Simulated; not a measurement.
# Li4Mn2Si2O8, PBEsol: a self-consistent calculation at fixed positions

Program: an electronic-structure code (development build), plane waves with its own PAW datasets. The cell is a slab in vacuum. It was generated, and needn't be a real material.

## Input

Lengths are in Å, energies in eV and positions fractional. Keys for the starting density, mixing and convergence are left out.

```yaml
crystal:
  lattice:
    - [4.899802, 0.0, 0.0]
    - [0.193226, 8.356407, 0.0]
    - [0.0, 0.0, 12.809599]
  atoms:
    - { symbol: Li, position: [0.014174, 0.152752, 0.294723] }
    - { symbol: Li, position: [0.513767, 0.869023, 0.083188] }
    - { symbol: Li, position: [0.036071, 0.433985, 0.129985] }
    - { symbol: Li, position: [0.506899, 0.576371, 0.252104] }
    - { symbol: Mn, position: [0.032533, 0.788922, 0.217649] }
    - { symbol: Mn, position: [0.489659, 0.226999, 0.159128] }
    - { symbol: Si, position: [6.2e-05, 0.086986, 0.048998] }
    - { symbol: Si, position: [0.505592, 0.508223, 0.01172] }
    - { symbol: O, position: [0.178004, 0.512628, 0.014369] }
    - { symbol: O, position: [0.663471, 0.064341, 0.053289] }
    - { symbol: O, position: [0.592553, 0.823693, 0.222613] }
    - { symbol: O, position: [0.092725, 0.207282, 0.144157] }
    - { symbol: O, position: [0.103228, 0.896273, 0.078266] }
    - { symbol: O, position: [0.627286, 0.116292, 0.295723] }
    - { symbol: O, position: [0.105551, 0.566931, 0.251513] }
    - { symbol: O, position: [0.604799, 0.441613, 0.116947] }
kpoints:
  mp_grid: { grid: [4, 2, 1], shift: [0.0, 0.5, 0.0] }
magnetization:
  spin_polarized: false
scf:
  occupations: { method: fermi_dirac }
  lower_state_search: "off"
hamiltonian:
  pseudopotentials: { kind: paw }
  xc: pbesol
basis:
  ecutwfc: 420
```

## Result

- Free energy: -14274.7777 eV per cell, -892.1736 eV per atom (its zero depends on the PAW datasets)
- Energy extrapolated to zero smearing: -14274.4161 eV per cell
- Valence electrons: 98
- k-points at the start of the run: 4
- Spin: not polarised

Electrons near each atom are the smooth valence density's integral over a sphere (radii in Å: Li 1.40, Mn 1.40, Si 1.40, O 0.95). The spheres may overlap, only waves up to 11 Å⁻¹ are summed, and the values aren't ionic charges.

| Atom | Electrons |
|---|---|
| Li 1 | 2.87 |
| Li 2 | 3.61 |
| Li 3 | 4.03 |
| Li 4 | 2.91 |
| Mn 5 | 14.21 |
| Mn 6 | 14.54 |
| Si 7 | 5.53 |
| Si 8 | 5.53 |
| O 9 | 5.72 |
| O 10 | 5.71 |
| O 11 | 5.42 |
| O 12 | 5.79 |
| O 13 | 5.68 |
| O 14 | 5.38 |
| O 15 | 5.51 |
| O 16 | 5.86 |

Long-wave Fourier components of the smooth valence density, as its integral over the cell times exp(-iG·r), in electrons:

| h k l | d, Å | Re | Im |
|---|---|---|---|
| 0 0 1 | 12.810 | 45.8 | -68.3 |
| 0 1 0 | 8.356 | 5.29 | -3.97 |
| 0 1 1 | 6.999 | -0.38 | -12.2 |
| 0 1 -1 | 6.999 | 0.53 | 0.15 |
| 0 0 2 | 6.405 | -19.8 | -42.2 |
| 0 1 2 | 5.083 | -10.9 | -10.8 |
| 0 1 -2 | 5.083 | 4.59 | -4.60 |
| 1 0 0 | 4.899 | -0.27 | -3.34 |
| 1 0 1 | 4.575 | -2.49 | -4.80 |
| 1 0 -1 | 4.575 | -1.11 | -3.98 |
| 0 0 3 | 4.270 | -13.9 | 2.18 |
| 1 1 0 | 4.269 | 3.91 | 28.0 |
| 1 -1 0 | 4.184 | -5.77 | -8.99 |
| 0 2 0 | 4.178 | -6.89 | -3.45 |

This state isn't known to be the ground state.
